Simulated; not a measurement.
# CdNi3Pt, BLYP: a self-consistent calculation at fixed positions

Program: an electronic-structure code (development build), plane waves with its own PAW datasets. The cell is a known structure type with other elements put in, then strained and with its atoms displaced. It was generated, and needn't be a real material.

## Input

Lengths are in Å, energies in eV and positions fractional. Keys for the starting density, mixing and convergence are left out.

```yaml
crystal:
  lattice:
    - [4.094652, -0.003059, -0.002258]
    - [-0.003059, 4.098551, -0.007208]
    - [-0.002258, -0.007208, 4.103606]
  atoms:
    - { symbol: Cd, position: [0.006525, 0.00366, 0.999726] }
    - { symbol: Ni, position: [0.999499, 0.377949, 0.495465] }
    - { symbol: Ni, position: [0.463207, 0.024978, 0.476631] }
    - { symbol: Ni, position: [0.49263, 0.475958, 0.007328] }
    - { symbol: Pt, position: [0.534587, 0.535502, 0.499158] }
kpoints:
  mp_grid: { grid: [5, 5, 5], shift: [0.0, 0.5, 0.5] }
magnetization:
  spin_polarized: false
scf:
  occupations: { method: gaussian, width: 0.0178 }
  lower_state_search: "off"
hamiltonian:
  pseudopotentials: { kind: paw }
  xc: blyp
basis:
  ecutwfc: 420
```

## Result

- Free energy: -38356.4101 eV per cell, -7671.2820 eV per atom (its zero depends on the PAW datasets)
- Energy extrapolated to zero smearing: -38356.4095 eV per cell
- Valence electrons: 92
- k-points at the start of the run: 63
- Spin: not polarised

Electrons near each atom are the smooth valence density's integral over a sphere (radii in Å: Cd 1.40, Ni 1.38, Pt 1.40). The spheres may overlap, only waves up to 11 Å⁻¹ are summed, and the values aren't ionic charges.

| Atom | Electrons |
|---|---|
| Cd 1 | 18.85 |
| Ni 2 | 18.67 |
| Ni 3 | 18.84 |
| Ni 4 | 18.69 |
| Pt 5 | 18.65 |

Long-wave Fourier components of the smooth valence density, as its integral over the cell times exp(-iG·r), in electrons:

| h k l | d, Å | Re | Im |
|---|---|---|---|
| 0 0 1 | 4.104 | -12.8 | -3.44 |
| 0 1 0 | 4.098 | -8.37 | -12.8 |
| 1 0 0 | 4.095 | -12.2 | -1.93 |
| 0 1 -1 | 2.905 | 7.30 | 7.73 |
| 1 0 -1 | 2.900 | 9.91 | -2.64 |
| 1 -1 0 | 2.899 | 14.8 | 2.63 |
| 1 0 1 | 2.897 | 8.97 | 1.80 |
| 0 1 1 | 2.895 | 5.96 | 5.76 |
| 1 1 0 | 2.895 | 12.7 | -13.0 |
| 1 -1 1 | 2.370 | 33.7 | -3.95 |
| 1 1 -1 | 2.369 | 35.8 | 12.9 |
| 1 -1 -1 | 2.366 | 34.6 | -6.52 |
| 1 1 1 | 2.362 | 35.2 | 15.7 |
| 0 0 2 | 2.052 | 47.8 | 2.82 |

This state isn't known to be the ground state.
